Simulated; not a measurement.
# NaPrO2, r2SCAN: a self-consistent calculation at fixed positions

Program: an electronic-structure code (development build), plane waves with its own PAW datasets. The cell is a known structure type with other elements put in, at an estimated volume. It was generated, and needn't be a real material.

## Input

Lengths are in Å, energies in eV and positions fractional. Keys for the starting density, mixing and convergence are left out.

```yaml
crystal:
  lattice:
    - [1.768321, 3.062819, 0.0]
    - [-1.768321, 3.062819, 0.0]
    - [-1.768321, 1.020936, 5.780668]
  atoms:
    - { symbol: Na, position: [0.5, 0.0, 0.5] }
    - { symbol: Pr, position: [0.0, 0.0, 0.0] }
    - { symbol: O, position: [0.264, 0.472, 0.792] }
    - { symbol: O, position: [0.736, 0.528, 0.208] }
kpoints:
  mp_grid: { grid: [6, 6, 3], shift: [0.0, 0.0, 0.0] }
magnetization:
  spin_polarized: false
scf:
  occupations: { method: fermi_dirac, width: 0.0212 }
  lower_state_search: standard
hamiltonian:
  pseudopotentials: { kind: paw }
  xc: r2scan
basis:
  ecutwfc: 500
```

## Result

- Free energy: -9579.2648 eV per cell, -2394.8162 eV per atom (its zero depends on the PAW datasets)
- Energy extrapolated to zero smearing: -9579.2616 eV per cell
- Valence electrons: 34
- k-points at the start of the run: 34
- Spin: not polarised

Electrons near each atom are the smooth valence density's integral over a sphere (radii in Å: Na 1.40, Pr 1.40, O 0.95). The spheres may overlap, only waves up to 11 Å⁻¹ are summed, and the values aren't ionic charges.

| Atom | Electrons |
|---|---|
| Na 1 | 8.25 |
| Pr 2 | 10.56 |
| O 3 | 5.68 |
| O 4 | 5.68 |

Long-wave Fourier components of the smooth valence density, as the integral over the cell of the density times exp(-iG·r), in electrons:

| h k l | d, Å | Re | Im |
|---|---|---|---|
| 0 0 1 | 5.781 | 4.94 | 0.00 |
| 0 1 1 | 3.016 | -1.83 | 0.00 |
| 1 0 0 | 3.016 | -1.83 | 0.00 |
| 1 1 0 | 3.016 | -1.83 | 0.00 |
| 0 0 2 | 2.890 | 4.23 | 0.00 |
| 0 1 0 | 2.888 | 3.10 | 0.00 |
| 1 0 -1 | 2.888 | 3.10 | 0.00 |
| 1 1 1 | 2.888 | 3.10 | 0.00 |
| 0 1 2 | 2.502 | 17.8 | 0.00 |
| 1 0 1 | 2.502 | 17.8 | 0.00 |
| 1 1 -1 | 2.502 | 17.8 | 0.00 |
| 0 1 -1 | 2.296 | -5.40 | 0.00 |
| 1 0 -2 | 2.296 | -5.39 | 0.00 |
| 1 1 2 | 2.296 | -5.39 | 0.00 |

This state isn't known to be the ground state. Spin polarisation was switched off, and a magnetic state may lie much lower.
